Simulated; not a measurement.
# O2S2La2Cu, PBE with spin-orbit coupling: a self-consistent calculation at fixed positions

Program: an electronic-structure code (development build), plane waves with its own PAW datasets. The cell is a crystal's, with a point defect. It was generated, and needn't be a real material.

## Input

Lengths are in Å, energies in eV and positions fractional. Keys for the starting density, mixing and convergence are left out.

```yaml
crystal:
  lattice:
    - [3.921308, 0.010784, -0.02585]
    - [0.010784, 3.96389, -0.031918]
    - [-0.055095, -0.068029, 8.543889]
  atoms:
    - { symbol: O, position: [0.262864, 0.725399, 0.998452] }
    - { symbol: O, position: [0.720025, 0.228812, 0.003102] }
    - { symbol: S, position: [0.209637, 0.251749, 0.666638] }
    - { symbol: S, position: [0.766221, 0.770045, 0.348794] }
    - { symbol: La, position: [0.209381, 0.280309, 0.132739] }
    - { symbol: La, position: [0.771738, 0.776799, 0.873032] }
    - { symbol: Cu, position: [0.240202, 0.750457, 0.49593], spin: 1, spin_axis: [-0.00645, -0.00796, 0.99995] }
kpoints:
  mp_grid: { grid: [5, 5, 2], shift: [0.5, 0.5, 0.5] }
magnetization:
  noncollinear: true
  spin_orbit: true
scf:
  occupations: { method: fermi_dirac }
hamiltonian:
  pseudopotentials: { kind: paw_fr }
  xc: pbe
basis:
  ecutwfc: 420
```

## Result

- Free energy: -22084.7110 eV per cell, -3154.9587 eV per atom (its zero depends on the PAW datasets)
- Energy extrapolated to zero smearing: -22084.6436 eV per cell
- Valence electrons: 65
- k-points at the start of the run: 50
- Spin: spinor wavefunctions, with every site's spin moment under 0.01 μB

Electrons near each atom are the smooth valence density's integral over a sphere (radii in Å: O 0.95, S 1.32, La 1.40, Cu 1.40). The spheres may overlap, only waves up to 11 Å⁻¹ are summed, and the values aren't ionic charges.

| Atom | Electrons |
|---|---|
| O 1 | 5.83 |
| O 2 | 5.83 |
| S 3 | 5.24 |
| S 4 | 5.31 |
| La 5 | 8.48 |
| La 6 | 8.53 |
| Cu 7 | 18.48 |

Long-wave Fourier components of the smooth valence density, as its integral over the cell times exp(-iG·r), in electrons:

| h k l | d, Å | Re | Im |
|---|---|---|---|
| 0 0 1 | 8.543 | 0.44 | -0.45 |
| 0 0 2 | 4.271 | 22.9 | 1.11 |
| 0 1 0 | 3.963 | 0.24 | 15.9 |
| 1 0 0 | 3.921 | 3.24 | -15.7 |
| 0 1 -1 | 3.617 | 1.11 | -16.6 |
| 1 0 -1 | 3.581 | 0.56 | 15.3 |
| 0 1 1 | 3.574 | -1.95 | -14.6 |
| 1 0 1 | 3.546 | -3.58 | 15.2 |
| 0 1 -2 | 2.929 | 13.2 | 13.4 |
| 1 0 -2 | 2.907 | 10.2 | -13.0 |
| 0 1 2 | 2.882 | -13.0 | 16.5 |
| 1 0 2 | 2.870 | -11.5 | -14.2 |
| 0 0 3 | 2.848 | -6.42 | -1.61 |
| 1 1 0 | 2.795 | 11.0 | 3.35 |

This state isn't known to be the ground state.
